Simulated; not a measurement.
# Li2Be2B2O6, r2SCAN: a self-consistent calculation at fixed positions

Program: an electronic-structure code (development build), plane waves with its own PAW datasets. The cell is strained, with displaced atoms. It was generated, and needn't be a real material.

## Input

Lengths are in Å, energies in eV and positions fractional. Keys for the starting density, mixing and convergence are left out.

```yaml
crystal:
  lattice:
    - [4.561941, 0.005491, -0.01437]
    - [2.243816, 3.984516, -0.027574]
    - [1.780147, 1.424113, 5.535742]
  atoms:
    - { symbol: Li, position: [0.762809, 0.112226, 0.168442] }
    - { symbol: Li, position: [0.307585, 0.847942, 0.831758] }
    - { symbol: Be, position: [0.322875, 0.75839, 0.344792] }
    - { symbol: Be, position: [0.654536, 0.270466, 0.647537] }
    - { symbol: B, position: [0.066739, 0.359853, 0.295004] }
    - { symbol: B, position: [0.891699, 0.642295, 0.726793] }
    - { symbol: O, position: [0.123937, 0.716993, 0.222258] }
    - { symbol: O, position: [0.884671, 0.320625, 0.791682] }
    - { symbol: O, position: [0.373001, 0.077789, 0.261663] }
    - { symbol: O, position: [0.692209, 0.917302, 0.733247] }
    - { symbol: O, position: [0.249626, 0.603147, 0.658078] }
    - { symbol: O, position: [0.722613, 0.42641, 0.34975] }
kpoints:
  mp_grid: { grid: [5, 5, 3], shift: [0.0, 0.0, 0.0] }
magnetization:
  spin_polarized: false
scf:
  occupations: { method: methfessel_paxton, width: 0.0165 }
  lower_state_search: "off"
hamiltonian:
  pseudopotentials: { kind: paw }
  xc: r2scan
basis:
  ecutwfc: 500
```

## Result

- Free energy: -4334.5909 eV per cell, -361.2159 eV per atom (its zero depends on the PAW datasets)
- Energy extrapolated to zero smearing: -4334.5909 eV per cell
- Valence electrons: 52
- k-points at the start of the run: 38
- Spin: not polarised

Electrons near each atom are the smooth valence density's integral over a sphere (radii in Å: Li 1.40, Be 1.31, B 1.15, O 0.95). The spheres may overlap, only waves up to 11 Å⁻¹ are summed, and the values aren't ionic charges.

| Atom | Electrons |
|---|---|
| Li 1 | 4.35 |
| Li 2 | 3.69 |
| Be 3 | 5.55 |
| Be 4 | 4.80 |
| B 5 | 4.38 |
| B 6 | 6.12 |
| O 7 | 5.90 |
| O 8 | 5.94 |
| O 9 | 6.01 |
| O 10 | 6.29 |
| O 11 | 5.94 |
| O 12 | 5.99 |

Long-wave Fourier components of the smooth valence density, as its integral over the cell times exp(-iG·r), in electrons:

| h k l | d, Å | Re | Im |
|---|---|---|---|
| 0 0 1 | 5.549 | -4.91 | 0.10 |
| 1 0 0 | 3.926 | 2.50 | 1.20 |
| 0 1 0 | 3.862 | -2.10 | 1.82 |
| 1 1 1 | 3.768 | -1.97 | -1.38 |
| 1 1 0 | 3.661 | 2.71 | 0.52 |
| 0 1 1 | 3.608 | 1.51 | -1.85 |
| 1 0 1 | 3.462 | -3.49 | 1.52 |
| 1 0 -1 | 2.998 | 6.78 | -1.47 |
| 0 1 -1 | 2.860 | 7.58 | 0.75 |
| 0 0 2 | 2.774 | -23.6 | 0.77 |
| 1 1 2 | 2.760 | 16.1 | -1.75 |
| 1 1 -1 | 2.638 | 0.17 | 0.20 |
| 0 1 2 | 2.569 | 3.13 | -3.09 |
| 1 0 2 | 2.447 | -6.50 | -1.02 |

This state isn't known to be the ground state.
